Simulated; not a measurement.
# Pt3Bi8, r2SCAN: a self-consistent calculation at fixed positions

Program: an electronic-structure code (development build), plane waves with its own PAW datasets. The cell is a crystal's, with a point defect. It was generated, and needn't be a real material.

## Input

Lengths are in Å, energies in eV and positions fractional. Keys for the starting density, mixing and convergence are left out.

```yaml
crystal:
  lattice:
    - [6.788604, 0.009014, 0.0335]
    - [0.009014, 6.724251, -0.046034]
    - [0.0335, -0.046034, 6.874631]
  atoms:
    - { symbol: Pt, position: [0.989593, 0.014245, 0.029901] }
    - { symbol: Pt, position: [0.489787, 0.95851, 0.524613] }
    - { symbol: Pt, position: [0.532923, 0.50094, 0.999794] }
    - { symbol: Bi, position: [0.372519, 0.369146, 0.365233] }
    - { symbol: Bi, position: [0.147674, 0.626398, 0.86572] }
    - { symbol: Bi, position: [0.836865, 0.136763, 0.671405] }
    - { symbol: Bi, position: [0.616381, 0.884841, 0.134273] }
    - { symbol: Bi, position: [0.665001, 0.606538, 0.586357] }
    - { symbol: Bi, position: [0.894489, 0.329683, 0.125897] }
    - { symbol: Bi, position: [0.16149, 0.942695, 0.381344] }
    - { symbol: Bi, position: [0.366437, 0.155268, 0.884355] }
kpoints:
  mp_grid: { grid: [3, 3, 3], shift: [0.5, 0.5, 0.0] }
magnetization:
  spin_polarized: false
scf:
  occupations: { method: fermi_dirac, width: 0.1311 }
  lower_state_search: "off"
hamiltonian:
  pseudopotentials: { kind: paw }
  xc: r2scan
basis:
  ecutwfc: 500
```

## Result

- Free energy: -136897.8090 eV per cell, -12445.2554 eV per atom (its zero depends on the PAW datasets)
- Energy extrapolated to zero smearing: -136897.6376 eV per cell
- Valence electrons: 174
- k-points at the start of the run: 14
- Spin: not polarised

Electrons near each atom are the smooth valence density's integral over a sphere (radii in Å: Pt 1.40, Bi 1.40). The spheres may overlap, only waves up to 11 Å⁻¹ are summed, and the values aren't ionic charges.

| Atom | Electrons |
|---|---|
| Pt 1 | 17.31 |
| Pt 2 | 17.17 |
| Pt 3 | 16.98 |
| Bi 4 | 12.80 |
| Bi 5 | 12.74 |
| Bi 6 | 12.80 |
| Bi 7 | 12.86 |
| Bi 8 | 12.80 |
| Bi 9 | 13.07 |
| Bi 10 | 12.95 |
| Bi 11 | 12.86 |

Long-wave Fourier components of the smooth valence density, as its integral over the cell times exp(-iG·r), in electrons:

| h k l | d, Å | Re | Im |
|---|---|---|---|
| 0 0 1 | 6.874 | 16.9 | -1.48 |
| 1 0 0 | 6.788 | -18.3 | 1.90 |
| 0 1 0 | 6.724 | 18.8 | -8.07 |
| 1 0 1 | 4.854 | 14.2 | 1.05 |
| 0 1 -1 | 4.840 | -9.95 | -3.73 |
| 1 0 -1 | 4.806 | 19.8 | 2.98 |
| 1 1 0 | 4.784 | 14.1 | -11.4 |
| 0 1 1 | 4.774 | -13.3 | -12.1 |
| 1 -1 0 | 4.771 | 14.8 | 3.82 |
| 1 -1 1 | 3.950 | 14.7 | -3.89 |
| 1 1 -1 | 3.932 | 25.2 | 7.85 |
| 1 1 1 | 3.921 | 10.0 | 6.81 |
| 1 -1 -1 | 3.889 | 9.92 | 15.2 |
| 0 0 2 | 3.437 | 32.9 | -5.86 |

This state isn't known to be the ground state.
